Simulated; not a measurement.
# Ag5S4PCl2, PBE: a self-consistent calculation at fixed positions

Program: an electronic-structure code (development build), plane waves with its own PAW datasets. The cell is strained, with displaced atoms. It was generated, and needn't be a real material.

## Input

Lengths are in Å, energies in eV and positions fractional. Keys for the starting density, mixing and convergence are left out.

```yaml
crystal:
  lattice:
    - [-7.331561, 0.033262, -0.054855]
    - [0.04645, 0.011667, 6.330841]
    - [-0.001744, 5.613317, 3.175763]
  atoms:
    - { symbol: Ag, position: [0.476894, 0.372928, 0.010634] }
    - { symbol: Ag, position: [0.760636, 0.697324, 0.403625] }
    - { symbol: Ag, position: [0.208644, 0.04925, 0.623778] }
    - { symbol: Ag, position: [0.21223, 0.722443, 0.33231] }
    - { symbol: Ag, position: [0.787995, 0.058188, 0.606632] }
    - { symbol: S, position: [0.012992, 0.407201, 0.700869] }
    - { symbol: S, position: [0.993224, 0.062416, 0.350718] }
    - { symbol: P, position: [0.015391, 0.479998, 0.960853] }
    - { symbol: S, position: [0.248458, 0.620239, 0.029849] }
    - { symbol: S, position: [0.772251, 0.665413, 0.987602] }
    - { symbol: Cl, position: [0.491837, 0.954547, 0.327489] }
    - { symbol: Cl, position: [0.509115, 0.248416, 0.691716] }
kpoints:
  mp_grid: { grid: [3, 3, 3], shift: [0.5, 0.5, 0.5] }
magnetization:
  spin_polarized: false
scf:
  occupations: { method: fermi_dirac }
  lower_state_search: "off"
hamiltonian:
  pseudopotentials: { kind: paw }
  xc: pbe
basis:
  ecutwfc: 420
```

## Result

- Free energy: -44477.4725 eV per cell, -3706.4560 eV per atom (its zero depends on the PAW datasets)
- Energy extrapolated to zero smearing: -44477.4707 eV per cell
- Valence electrons: 138
- k-points at the start of the run: 14
- Spin: not polarised

Electrons near each atom are the smooth valence density's integral over a sphere (radii in Å: Ag 1.40, S 1.32, P 1.39, Cl 1.28). The spheres may overlap, only waves up to 11 Å⁻¹ are summed, and the values aren't ionic charges.

| Atom | Electrons |
|---|---|
| Ag 1 | 18.09 |
| Ag 2 | 17.94 |
| Ag 3 | 18.02 |
| Ag 4 | 18.06 |
| Ag 5 | 18.18 |
| S 6 | 5.53 |
| S 7 | 5.44 |
| P 8 | 5.13 |
| S 9 | 5.59 |
| S 10 | 5.31 |
| Cl 11 | 6.30 |
| Cl 12 | 6.22 |

Long-wave Fourier components of the smooth valence density, as its integral over the cell times exp(-iG·r), in electrons:

| h k l | d, Å | Re | Im |
|---|---|---|---|
| 1 0 0 | 7.331 | -0.62 | -2.57 |
| 0 0 1 | 5.607 | -26.4 | -1.73 |
| 0 1 1 | 5.522 | -4.50 | -0.11 |
| 0 1 0 | 5.504 | 8.18 | 7.46 |
| 1 0 1 | 4.473 | -24.0 | -5.49 |
| 1 -1 0 | 4.439 | 10.3 | -12.8 |
| 1 0 -1 | 4.434 | -15.3 | -12.2 |
| 1 -1 -1 | 4.429 | 2.52 | -13.5 |
| 1 1 1 | 4.393 | 7.12 | 12.5 |
| 1 1 0 | 4.365 | 8.14 | 13.3 |
| 2 0 0 | 3.665 | -27.1 | -0.90 |
| 0 1 2 | 3.224 | -48.1 | -27.6 |
| 0 1 -1 | 3.213 | -60.1 | -27.1 |
| 0 2 1 | 3.165 | -1.56 | 52.5 |

This state isn't known to be the ground state.
